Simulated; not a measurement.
# CrRhF4, PBEsol with spin-orbit coupling: a self-consistent calculation at fixed positions

Program: an electronic-structure code (development build), plane waves with its own PAW datasets. The cell is a crystal's, with a point defect. It was generated, and needn't be a real material.

## Input

Lengths are in Å, energies in eV and positions fractional. Keys for the starting density, mixing and convergence are left out.

```yaml
crystal:
  lattice:
    - [5.470431, 0.027823, -0.054017]
    - [0.025033, 4.75317, -0.003645]
    - [-0.028391, -0.002129, 2.885165]
  atoms:
    - { symbol: Cr, position: [0.017147, 0.032107, 0.024439], spin: 3, spin_axis: [-0.00984, -0.00074, 0.99995] }
    - { symbol: Rh, position: [0.481681, 0.536787, 0.509109], spin: -1, spin_axis: [-0.00984, -0.00074, 0.99995] }
    - { symbol: F, position: [0.332024, 0.27313, 0.98193] }
    - { symbol: F, position: [0.653176, 0.739386, 0.008675] }
    - { symbol: F, position: [0.839793, 0.22095, 0.478932] }
    - { symbol: F, position: [0.118715, 0.795417, 0.514929] }
kpoints:
  mp_grid: { grid: [4, 4, 6], shift: [0.5, 0.0, 0.0] }
magnetization:
  noncollinear: true
  spin_orbit: true
scf:
  occupations: { method: fermi_dirac, width: 0.0423 }
hamiltonian:
  pseudopotentials: { kind: paw_fr }
  xc: pbesol
basis:
  ecutwfc: 420
```

## Result

- Free energy: -12889.0692 eV per cell, -2148.1782 eV per atom (its zero depends on the PAW datasets)
- Energy extrapolated to zero smearing: -12889.0640 eV per cell
- Valence electrons: 59
- k-points at the start of the run: 96
- Spin: spinor wavefunctions
- Total spin moment of the cell: about (2.5, 1.6, 0.4) μB

Electrons near each atom are the smooth valence density's integral over a sphere (radii in Å: Cr 1.40, Rh 1.40, F 0.96). The spheres may overlap, only waves up to 11 Å⁻¹ are summed, and the values aren't ionic charges. The spin moments are the program's own, under a smooth weight round each atom that overlaps its neighbours', so an atom can show some of a neighbour's spin and they needn't add up to the total.

| Atom | Electrons | Spin moment (x, y, z), μB |
|---|---|---|
| Cr 1 | 13.92 | 2.46, 1.86, 0.40 |
| Rh 2 | 16.33 | -0.28, -0.42, -0.05 |
| F 3 | 6.71 | 0.11, 0.06, 0.02 |
| F 4 | 6.73 | 0.01, -0.01, 0.00 |
| F 5 | 6.73 | 0.26, 0.18, 0.04 |
| F 6 | 6.76 | 0.29, 0.20, 0.05 |

Long-wave Fourier components of the smooth valence density, as its integral over the cell times exp(-iG·r), in electrons:

| h k l | d, Å | Re | Im |
|---|---|---|---|
| 1 0 0 | 5.469 | -1.14 | -2.16 |
| 0 1 0 | 4.753 | -0.56 | 0.75 |
| 1 1 0 | 3.606 | 23.1 | -3.77 |
| 1 -1 0 | 3.569 | 25.0 | 4.67 |
| 0 0 1 | 2.885 | -1.35 | -0.71 |
| 2 0 0 | 2.735 | 12.0 | -0.50 |
| 1 0 -1 | 2.573 | 4.52 | 1.09 |
| 1 0 1 | 2.531 | 7.38 | -2.79 |
| 0 1 -1 | 2.468 | 14.0 | -1.73 |
| 0 1 1 | 2.465 | 12.7 | -5.28 |
| 2 1 0 | 2.381 | 15.7 | -0.94 |
| 0 2 0 | 2.377 | -2.38 | -5.38 |
| 2 -1 0 | 2.360 | -16.1 | -7.73 |
| 1 1 -1 | 2.268 | -14.7 | -0.99 |

This state isn't known to be the ground state.
